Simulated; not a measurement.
# Pt2HoIn, r2SCAN: a self-consistent calculation at fixed positions

Program: an electronic-structure code (development build), plane waves with its own PAW datasets. The cell is a known structure type with other elements put in, then strained and with its atoms displaced. It was generated, and needn't be a real material.

## Input

Lengths are in Å, energies in eV and positions fractional. Keys for the starting density, mixing and convergence are left out.

```yaml
crystal:
  lattice:
    - [0.011323, 3.406418, 3.305971]
    - [3.339936, 0.002395, 3.314899]
    - [3.298633, 3.374043, 0.043699]
  atoms:
    - { symbol: Pt, position: [0.267686, 0.161842, 0.325679] }
    - { symbol: Pt, position: [0.71969, 0.783345, 0.692645] }
    - { symbol: Ho, position: [0.516769, 0.4926, 0.462084] }
    - { symbol: In, position: [0.961036, 0.032082, 0.045013] }
kpoints:
  mp_grid: { grid: [5, 5, 5], shift: [0.0, 0.0, 0.5] }
magnetization:
  spin_polarized: false
scf:
  occupations: { method: fermi_dirac }
  lower_state_search: standard
hamiltonian:
  pseudopotentials: { kind: paw }
  xc: r2scan
basis:
  ecutwfc: 500
```

## Result

- Free energy: -42015.9403 eV per cell, -10503.9851 eV per atom (its zero depends on the PAW datasets)
- Valence electrons: 70
- Spin: not polarised

Electrons near each atom are the smooth valence density's integral over a sphere (radii in Å: Pt 1.40, Ho 1.40, In 1.40). The spheres may overlap, only waves up to 11 Å⁻¹ are summed, and the values aren't ionic charges.

| Atom | Electrons |
|---|---|
| Pt 1 | 17.19 |
| Pt 2 | 17.21 |
| Ho 3 | 19.20 |
| In 4 | 11.74 |

Long-wave Fourier components of the smooth valence density, as its integral over the cell times exp(-iG·r), in electrons:

| h k l | d, Å | Re | Im |
|---|---|---|---|
| 1 1 1 | 3.867 | -1.75 | -4.22 |
| 0 1 0 | 3.863 | 2.95 | -0.87 |
| 1 0 0 | 3.848 | -10.7 | 3.70 |
| 0 0 1 | 3.799 | -17.1 | -5.59 |
| 1 0 1 | 3.389 | 2.48 | 1.99 |
| 0 1 1 | 3.313 | -2.54 | -2.52 |
| 1 1 0 | 3.288 | -0.02 | -5.34 |
| 1 -1 0 | 2.380 | 30.7 | -1.04 |
| 2 1 1 | 2.372 | 32.6 | 3.88 |
| 1 1 2 | 2.358 | 28.8 | 2.93 |
| 1 2 1 | 2.353 | 31.4 | 5.15 |
| 0 1 -1 | 2.348 | 27.9 | 0.93 |
| 1 0 -1 | 2.315 | 30.8 | 0.66 |
| 2 0 1 | 2.042 | 4.01 | 0.91 |

This state isn't known to be the ground state.
